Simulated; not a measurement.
# Ga4P4C, r2SCAN: a self-consistent calculation at fixed positions

Program: an electronic-structure code (development build), plane waves with its own PAW datasets. The cell is a crystal's, with a point defect. It was generated, and needn't be a real material.

## Input

Lengths are in Å, energies in eV and positions fractional. Keys for the starting density, mixing and convergence are left out.

```yaml
crystal:
  lattice:
    - [-2.72178, 5.669652, 2.738454]
    - [2.791016, -2.95848, 5.793453]
    - [2.78602, 2.884254, -0.034615]
  atoms:
    - { symbol: Ga, position: [0.012945, 0.998816, 0.989932] }
    - { symbol: Ga, position: [0.017052, 0.466632, 0.470946] }
    - { symbol: Ga, position: [0.505653, 0.78452, 0.746786] }
    - { symbol: Ga, position: [0.509919, 0.232479, 0.261771] }
    - { symbol: P, position: [0.096352, 0.200459, 0.440371] }
    - { symbol: P, position: [0.093376, 0.701515, 0.01783] }
    - { symbol: P, position: [0.664809, 0.942997, 0.08478] }
    - { symbol: P, position: [0.62585, 0.403809, 0.703871] }
    - { symbol: C, position: [0.762543, 0.163675, 0.721875] }
kpoints:
  mp_grid: { grid: [3, 3, 5], shift: [0.0, 0.0, 0.0] }
magnetization:
  spin_polarized: false
scf:
  occupations: { method: fermi_dirac }
  lower_state_search: "off"
hamiltonian:
  pseudopotentials: { kind: paw }
  xc: r2scan
basis:
  ecutwfc: 500
```

## Result

- Free energy: -18445.0973 eV per cell, -2049.4553 eV per atom (its zero depends on the PAW datasets)
- Energy extrapolated to zero smearing: -18445.0603 eV per cell
- Valence electrons: 76
- k-points at the start of the run: 23
- Spin: not polarised

Electrons near each atom are the smooth valence density's integral over a sphere (radii in Å: Ga 1.40, P 1.39, C 1.06). The spheres may overlap, only waves up to 11 Å⁻¹ are summed, and the values aren't ionic charges.

| Atom | Electrons |
|---|---|
| Ga 1 | 12.27 |
| Ga 2 | 12.31 |
| Ga 3 | 11.99 |
| Ga 4 | 12.08 |
| P 5 | 4.88 |
| P 6 | 4.45 |
| P 7 | 4.88 |
| P 8 | 4.55 |
| C 9 | 3.54 |

Long-wave Fourier components of the smooth valence density, as its integral over the cell times exp(-iG·r), in electrons:

| h k l | d, Å | Re | Im |
|---|---|---|---|
| 0 1 0 | 6.967 | 6.45 | -6.53 |
| 1 0 0 | 6.411 | 2.00 | 4.26 |
| 1 -1 0 | 5.187 | -6.10 | 4.31 |
| 1 1 0 | 4.356 | 0.23 | 1.27 |
| 1 0 1 | 3.845 | -3.39 | -2.10 |
| 0 0 1 | 3.805 | 0.39 | 1.50 |
| 1 -1 1 | 3.488 | -1.03 | -3.56 |
| 0 2 0 | 3.484 | -2.29 | 4.69 |
| 0 1 1 | 3.372 | 3.40 | 9.67 |
| 1 -2 0 | 3.311 | 33.0 | 2.60 |
| 0 1 -1 | 3.307 | 35.2 | 6.24 |
| 1 1 1 | 3.257 | 35.3 | 10.1 |
| 2 0 0 | 3.205 | 35.1 | -12.6 |
| 2 -1 0 | 3.125 | 2.26 | 0.46 |

This state isn't known to be the ground state.
